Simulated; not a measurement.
# O4N4Nb4, PBE: a self-consistent calculation at fixed positions

Program: an electronic-structure code (development build), plane waves with its own PAW datasets. The cell is strained, with displaced atoms. It was generated, and needn't be a real material.

## Input

Lengths are in Å, energies in eV and positions fractional. Keys for the starting density, mixing and convergence are left out.

```yaml
crystal:
  lattice:
    - [4.90103, 0.003761, 0.040615]
    - [0.003809, 4.97737, -0.029212]
    - [-0.867718, -0.03036, 5.065052]
  atoms:
    - { symbol: O, position: [0.067305, 0.32419, 0.334539] }
    - { symbol: O, position: [0.9508, 0.812816, 0.146649] }
    - { symbol: O, position: [0.957491, 0.69382, 0.658358] }
    - { symbol: O, position: [0.062825, 0.167515, 0.856288] }
    - { symbol: "N", position: [0.437761, 0.75166, 0.47154] }
    - { symbol: "N", position: [0.557123, 0.230873, 0.997221] }
    - { symbol: "N", position: [0.570341, 0.229942, 0.518753] }
    - { symbol: "N", position: [0.450457, 0.750178, 0.962665] }
    - { symbol: Nb, position: [0.303352, 0.032449, 0.195059] }
    - { symbol: Nb, position: [0.726197, 0.541469, 0.275639] }
    - { symbol: Nb, position: [0.71188, 0.943005, 0.795402] }
    - { symbol: Nb, position: [0.299162, 0.436712, 0.721636] }
kpoints:
  mp_grid: { grid: [4, 4, 4], shift: [0.5, 0.0, 0.5] }
magnetization:
  spin_polarized: false
scf:
  occupations: { method: fermi_dirac }
  lower_state_search: "off"
hamiltonian:
  pseudopotentials: { kind: paw }
  xc: pbe
basis:
  ecutwfc: 420
```

## Result

- Free energy: -22024.3919 eV per cell, -1835.3660 eV per atom (its zero depends on the PAW datasets)
- Energy extrapolated to zero smearing: -22024.3917 eV per cell
- Valence electrons: 96
- k-points at the start of the run: 32
- Spin: not polarised

Electrons near each atom are the smooth valence density's integral over a sphere (radii in Å: O 0.95, N 1.02, Nb 1.40). The spheres may overlap, only waves up to 11 Å⁻¹ are summed, and the values aren't ionic charges.

| Atom | Electrons |
|---|---|
| O 1 | 5.78 |
| O 2 | 5.84 |
| O 3 | 5.78 |
| O 4 | 5.84 |
| N 5 | 5.02 |
| N 6 | 5.23 |
| N 7 | 5.04 |
| N 8 | 5.23 |
| Nb 9 | 12.08 |
| Nb 10 | 11.79 |
| Nb 11 | 12.35 |
| Nb 12 | 11.90 |

Long-wave Fourier components of the smooth valence density, as its integral over the cell times exp(-iG·r), in electrons:

| h k l | d, Å | Re | Im |
|---|---|---|---|
| 0 0 1 | 5.072 | 3.65 | 0.84 |
| 0 1 0 | 4.977 | 1.91 | 0.79 |
| 1 0 0 | 4.838 | -5.94 | -0.21 |
| 1 0 -1 | 3.821 | -0.61 | 1.12 |
| 0 1 -1 | 3.573 | 11.4 | -0.97 |
| 0 1 1 | 3.532 | 12.2 | 1.32 |
| 1 -1 0 | 3.470 | 7.68 | -1.33 |
| 1 1 0 | 3.468 | -10.6 | 0.86 |
| 1 0 1 | 3.249 | 0.08 | -1.43 |
| 1 1 -1 | 3.043 | 24.0 | -1.95 |
| 1 -1 -1 | 3.018 | 24.3 | -3.93 |
| 1 -1 1 | 2.731 | -15.1 | 2.44 |
| 1 1 1 | 2.711 | -18.7 | -0.17 |
| 0 0 2 | 2.536 | -13.3 | 1.01 |

This state isn't known to be the ground state.
